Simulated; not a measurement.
# Ru3Zr3Si3, a composed functional +U: a self-consistent calculation at fixed positions

Program: an electronic-structure code (development build), plane waves with its own PAW datasets. The cell is strained, with displaced atoms. It was generated, and needn't be a real material.

## Input

Lengths are in Å, energies in eV and positions fractional. Keys for the starting density, mixing and convergence are left out.

```yaml
crystal:
  lattice:
    - [3.503785, 5.857126, -0.045068]
    - [-3.220877, 5.693789, -0.041112]
    - [-0.002173, -0.027333, 3.554092]
  atoms:
    - { symbol: Ru, position: [0.209263, 0.773703, 0.035252] }
    - { symbol: Ru, position: [0.745744, 0.994639, 0.070527] }
    - { symbol: Ru, position: [0.052144, 0.181086, 0.970419] }
    - { symbol: Zr, position: [0.582062, 0.439449, 0.518473] }
    - { symbol: Zr, position: [0.402827, 0.02358, 0.559812] }
    - { symbol: Zr, position: [0.958482, 0.612425, 0.499713] }
    - { symbol: Si, position: [0.003862, 0.989446, 0.547459] }
    - { symbol: Si, position: [0.315727, 0.333649, 0.032149] }
    - { symbol: Si, position: [0.678199, 0.67357, 0.055601] }
kpoints:
  mp_grid: { grid: [3, 3, 5], shift: [0.5, 0.0, 0.0] }
magnetization:
  spin_polarized: false
scf:
  occupations: { method: cold, width: 0.2912 }
  lower_state_search: "off"
hamiltonian:
  pseudopotentials: { kind: paw }
  xc: { exchange: { rpw86: 0.44, rpbe: 0.56 }, correlation: pbe }
  hubbard:
    projectors: all-electron-ortho-atomic
    sites: [{ species: Zr, l: d, u_eff: 7.81 }]
basis:
  ecutwfc: 420
```

## Result

- Free energy: -32226.6436 eV per cell, -3580.7382 eV per atom (its zero depends on the PAW datasets)
- Energy extrapolated to zero smearing: -32226.6299 eV per cell
- Valence electrons: 96
- k-points at the start of the run: 23
- Spin: not polarised

Electrons near each atom are the smooth valence density's integral over a sphere (radii in Å: Ru 1.40, Zr 1.40, Si 1.40). The spheres may overlap, only waves up to 11 Å⁻¹ are summed, and the values aren't ionic charges.

| Atom | Electrons |
|---|---|
| Ru 1 | 15.75 |
| Ru 2 | 15.58 |
| Ru 3 | 15.89 |
| Zr 4 | 9.94 |
| Zr 5 | 10.26 |
| Zr 6 | 10.24 |
| Si 7 | 4.93 |
| Si 8 | 3.99 |
| Si 9 | 4.19 |

Eigenvalues of the Hubbard occupation matrices (for one spin):

- Zr 4 4d: 0.12 0.17 0.27 0.38 0.45
- Zr 5 4d: 0.15 0.19 0.30 0.39 0.44
- Zr 6 4d: 0.16 0.21 0.29 0.35 0.46

Long-wave Fourier components of the smooth valence density, as its integral over the cell times exp(-iG·r), in electrons:

| h k l | d, Å | Re | Im |
|---|---|---|---|
| 1 0 0 | 5.933 | 9.84 | -2.47 |
| 1 1 0 | 5.770 | 6.01 | 0.25 |
| 0 1 0 | 5.687 | 15.1 | 3.11 |
| 0 0 1 | 3.554 | 13.0 | -2.21 |
| 2 1 0 | 3.411 | -13.3 | -10.3 |
| 1 -1 0 | 3.359 | -2.12 | -1.12 |
| 1 2 0 | 3.270 | -15.0 | 6.14 |
| 1 0 -1 | 3.060 | 9.32 | -4.46 |
| 1 1 -1 | 3.046 | 4.75 | 3.15 |
| 1 0 1 | 3.038 | 17.0 | -5.24 |
| 0 1 -1 | 3.023 | 11.8 | 1.58 |
| 1 1 1 | 3.006 | 19.1 | -1.26 |
| 0 1 1 | 3.004 | 21.2 | -1.49 |
| 2 0 0 | 2.967 | -0.88 | -7.90 |

This state isn't known to be the ground state.
